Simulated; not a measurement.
# CrKP2S7, r2SCAN +U: a self-consistent calculation at fixed positions

Program: an electronic-structure code (development build), plane waves with its own PAW datasets. The cell is strained, with displaced atoms. It was generated, and needn't be a real material.

## Input

Lengths are in Å, energies in eV and positions fractional. Keys for the starting density, mixing and convergence are left out.

```yaml
crystal:
  lattice:
    - [4.198352, 4.691191, -0.012948]
    - [4.192743, -4.686208, 0.016752]
    - [0.859952, 0.019861, -6.13388]
  atoms:
    - { symbol: Cr, position: [0.504109, 0.500351, 0.001209] }
    - { symbol: K, position: [0.105519, 0.906057, 0.499212] }
    - { symbol: P, position: [0.040339, 0.348053, 0.924566] }
    - { symbol: P, position: [0.646025, 0.957835, 0.069102] }
    - { symbol: S, position: [0.823302, 0.48205, 0.767766] }
    - { symbol: S, position: [0.527718, 0.183393, 0.233054] }
    - { symbol: S, position: [0.510567, 0.857546, 0.819461] }
    - { symbol: S, position: [0.136158, 0.486616, 0.172916] }
    - { symbol: S, position: [0.313021, 0.37011, 0.714592] }
    - { symbol: S, position: [0.627508, 0.681645, 0.287044] }
    - { symbol: S, position: [0.979692, 0.022051, 0.007821] }
kpoints:
  mp_grid: { grid: [3, 3, 3], shift: [0.0, 0.0, 0.5] }
magnetization:
  spin_polarized: false
scf:
  occupations: { method: fermi_dirac }
  lower_state_search: "off"
hamiltonian:
  pseudopotentials: { kind: paw }
  xc: r2scan
  hubbard:
    projectors: all-electron-ortho-atomic
    sites: [{ species: Cr, l: d, u_eff: 3.75 }]
basis:
  ecutwfc: 500
```

## Result

- Free energy: -12786.3069 eV per cell, -1162.3915 eV per atom (its zero depends on the PAW datasets)
- Energy extrapolated to zero smearing: -12786.2451 eV per cell
- Valence electrons: 75
- k-points at the start of the run: 14
- Spin: not polarised

Electrons near each atom are the smooth valence density's integral over a sphere (radii in Å: Cr 1.40, K 1.40, P 1.39, S 1.32). The spheres may overlap, only waves up to 11 Å⁻¹ are summed, and the values aren't ionic charges.

| Atom | Electrons |
|---|---|
| Cr 1 | 13.48 |
| K 2 | 7.81 |
| P 3 | 5.92 |
| P 4 | 5.76 |
| S 5 | 5.58 |
| S 6 | 5.56 |
| S 7 | 5.58 |
| S 8 | 5.59 |
| S 9 | 5.50 |
| S 10 | 5.46 |
| S 11 | 5.63 |

Eigenvalues of the Hubbard occupation matrices (for one spin):

- Cr 1 3d: 0.10 0.26 0.35 0.73 0.97

Long-wave Fourier components of the smooth valence density, as the integral over the cell of the density times exp(-iG·r), in electrons:

| h k l | d, Å | Re | Im |
|---|---|---|---|
| 1 0 0 | 6.220 | -10.1 | -0.76 |
| 0 1 0 | 6.218 | -10.2 | 0.67 |
| 0 0 1 | 6.134 | 19.9 | -0.13 |
| 1 -1 0 | 4.689 | 13.7 | 2.96 |
| 1 0 1 | 4.624 | -9.32 | 8.70 |
| 0 1 1 | 4.602 | -10.4 | -8.18 |
| 0 1 -1 | 4.165 | -13.0 | -2.01 |
| 1 1 0 | 4.155 | 5.98 | -1.02 |
| 1 0 -1 | 4.150 | -13.0 | 2.59 |
| 1 -1 1 | 3.736 | 6.58 | 11.4 |
| 1 -1 -1 | 3.714 | 6.93 | 11.7 |
| 1 1 1 | 3.685 | 9.00 | -0.60 |
| 1 1 -1 | 3.238 | -1.74 | 0.74 |
| 2 0 0 | 3.110 | 15.8 | -10.0 |

This state isn't known to be the ground state. Spin polarisation was switched off, and a magnetic state may lie much lower.
